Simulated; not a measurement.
# B2Ir3Eu, r2SCAN +U with spin-orbit coupling: a self-consistent calculation at fixed positions

Program: an electronic-structure code (development build), plane waves with its own PAW datasets. The cell is a known structure type with other elements put in, at an estimated volume. It was generated, and needn't be a real material.

## Input

Lengths are in Å, energies in eV and positions fractional. Keys for the starting density, mixing and convergence are left out.

```yaml
crystal:
  lattice:
    - [5.564493, 0.0, 0.0]
    - [2.782247, -4.82431, 0.0]
    - [0.066807, 0.0, -3.189445]
  atoms:
    - { symbol: B, position: [0.333, 0.334, 0.0] }
    - { symbol: B, position: [0.667, 0.666, 0.0] }
    - { symbol: Ir, position: [0.5, 0.5, 0.5], spin: 1, spin_axis: [-0.64578, 0.4928, -0.5832] }
    - { symbol: Ir, position: [0.0, 0.5, 0.5], spin: 1, spin_axis: [-0.64578, 0.4928, -0.5832] }
    - { symbol: Ir, position: [0.5, 0.0, 0.5], spin: 1, spin_axis: [-0.64578, 0.4928, -0.5832] }
    - { symbol: Eu, position: [0.0, 0.0, 0.0], spin: 7, spin_axis: [-0.64578, 0.4928, -0.5832] }
kpoints:
  mp_grid: { grid: [4, 4, 6], shift: [0.0, 0.0, 0.0] }
magnetization:
  noncollinear: true
  spin_orbit: true
scf:
  occupations: { method: fermi_dirac, width: 0.0359 }
hamiltonian:
  pseudopotentials: { kind: paw_fr }
  xc: r2scan
  hubbard:
    projectors: all-electron-ortho-atomic
    sites: [{ species: Eu, l: f, u_eff: 5.7 }]
basis:
  ecutwfc: 500
```

## Result

- Free energy: -44849.6575 eV per cell, -7474.9429 eV per atom (its zero depends on the PAW datasets)
- Energy extrapolated to zero smearing: -44849.6513 eV per cell
- Valence electrons: 74
- k-points at the start of the run: 52
- Spin: spinor wavefunctions
- Total spin moment of the cell: about (-4.5, 3.4, -4.0) μB

Electrons near each atom are the smooth valence density's integral over a sphere (radii in Å: B 1.15, Ir 1.40, Eu 1.40). The spheres may overlap, only waves up to 11 Å⁻¹ are summed, and the values aren't ionic charges. The spin moments are the program's own, under a smooth weight round each atom that overlaps its neighbours', so an atom can show some of a neighbour's spin and they needn't add up to the total.

| Atom | Electrons | Spin moment (x, y, z), μB |
|---|---|---|
| B 1 | 2.98 | 0.00, 0.00, 0.00 |
| B 2 | 2.98 | 0.00, 0.00, 0.00 |
| Ir 3 | 16.20 | 0.01, -0.01, 0.01 |
| Ir 4 | 16.20 | 0.01, -0.01, 0.01 |
| Ir 5 | 16.19 | 0.03, -0.02, 0.02 |
| Eu 6 | 14.97 | -4.21, 3.21, -3.80 |

Eigenvalues of the Hubbard occupation matrices (spin and orbital together):

- Eu 6 4f: 0.00 0.00 0.00 0.00 0.00 0.00 0.00 0.98 0.98 0.99 0.99 0.99 0.99 1.00

Long-wave Fourier components of the smooth valence density, as its integral over the cell times exp(-iG·r), in electrons:

| h k l | d, Å | Re | Im |
|---|---|---|---|
| 0 1 0 | 4.824 | -2.55 | 0.00 |
| 1 1 0 | 4.819 | -2.52 | 0.00 |
| 1 0 0 | 4.819 | -2.52 | 0.00 |
| 0 0 1 | 3.189 | -18.3 | 0.00 |
| 1 2 0 | 2.784 | 2.03 | 0.00 |
| 1 -1 0 | 2.784 | 2.03 | 0.00 |
| 2 1 0 | 2.782 | 2.03 | 0.00 |
| 1 1 1 | 2.682 | 16.5 | 0.00 |
| 1 0 1 | 2.682 | 16.5 | 0.00 |
| 0 1 1 | 2.661 | 16.4 | 0.00 |
| 0 1 -1 | 2.661 | 16.4 | 0.00 |
| 1 1 -1 | 2.638 | 16.2 | 0.00 |
| 1 0 -1 | 2.638 | 16.2 | 0.00 |
| 0 2 0 | 2.412 | 29.9 | 0.00 |

This state isn't known to be the ground state.
